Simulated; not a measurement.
# Rb2PbCl6, a composed functional: a self-consistent calculation at fixed positions

Program: an electronic-structure code (development build), plane waves with its own PAW datasets. The cell is strained, with displaced atoms. It was generated, and needn't be a real material.

## Input

Lengths are in Å, energies in eV and positions fractional. Keys for the starting density, mixing and convergence are left out.

```yaml
crystal:
  lattice:
    - [0.071365, 5.093636, 5.11018]
    - [5.111064, 0.104618, 5.076927]
    - [5.118917, 5.068236, 0.096765]
  atoms:
    - { symbol: Rb, position: [0.251669, 0.244265, 0.256355] }
    - { symbol: Rb, position: [0.749872, 0.747969, 0.752501] }
    - { symbol: Pb, position: [0.003986, 0.011783, 0.99376] }
    - { symbol: Cl, position: [0.751942, 0.238285, 0.241067] }
    - { symbol: Cl, position: [0.244221, 0.75412, 0.246274] }
    - { symbol: Cl, position: [0.227995, 0.759465, 0.766538] }
    - { symbol: Cl, position: [0.754968, 0.237742, 0.770839] }
    - { symbol: Cl, position: [0.234789, 0.236238, 0.766459] }
    - { symbol: Cl, position: [0.757539, 0.76348, 0.234651] }
kpoints:
  mp_grid: { grid: [3, 3, 3], shift: [0.5, 0.0, 0.5] }
magnetization:
  spin_polarized: false
scf:
  occupations: { method: methfessel_paxton, width: 0.0318 }
  lower_state_search: "off"
hamiltonian:
  pseudopotentials: { kind: paw }
  xc: { exchange: { rpbe: 0.58, rpw86: 0.42 }, correlation: pbe }
basis:
  ecutwfc: 420
```

## Result

- Free energy: -25063.5023 eV per cell, -2784.8336 eV per atom (its zero depends on the PAW datasets)
- Energy extrapolated to zero smearing: -25063.5023 eV per cell
- Valence electrons: 74
- k-points at the start of the run: 14
- Spin: not polarised

Electrons near each atom are the smooth valence density's integral over a sphere (radii in Å: Rb 1.40, Pb 1.40, Cl 1.28). The spheres may overlap, only waves up to 11 Å⁻¹ are summed, and the values aren't ionic charges.

| Atom | Electrons |
|---|---|
| Rb 1 | 7.44 |
| Rb 2 | 7.44 |
| Pb 3 | 12.29 |
| Cl 4 | 6.27 |
| Cl 5 | 6.24 |
| Cl 6 | 6.26 |
| Cl 7 | 6.29 |
| Cl 8 | 6.32 |
| Cl 9 | 6.24 |

Long-wave Fourier components of the smooth valence density, as the integral over the cell of the density times exp(-iG·r), in electrons:

| h k l | d, Å | Re | Im |
|---|---|---|---|
| 1 1 1 | 5.937 | 13.7 | -0.57 |
| 1 0 0 | 5.827 | 13.4 | -0.15 |
| 0 0 1 | 5.787 | 14.2 | 0.30 |
| 0 1 0 | 5.775 | 13.8 | -0.72 |
| 0 1 1 | 5.079 | 8.88 | -0.49 |
| 1 1 0 | 5.044 | 8.83 | -0.50 |
| 1 0 1 | 5.027 | 8.80 | 1.80 |
| 2 1 1 | 3.607 | 10.0 | -0.13 |
| 1 2 1 | 3.601 | 10.1 | -1.67 |
| 1 1 2 | 3.601 | 10.2 | 0.10 |
| 1 0 -1 | 3.557 | 10.2 | -0.83 |
| 1 -1 0 | 3.545 | 9.99 | 0.04 |
| 0 1 -1 | 3.516 | 10.0 | -0.90 |
| 1 2 2 | 3.089 | 6.87 | -0.81 |

This state isn't known to be the ground state.
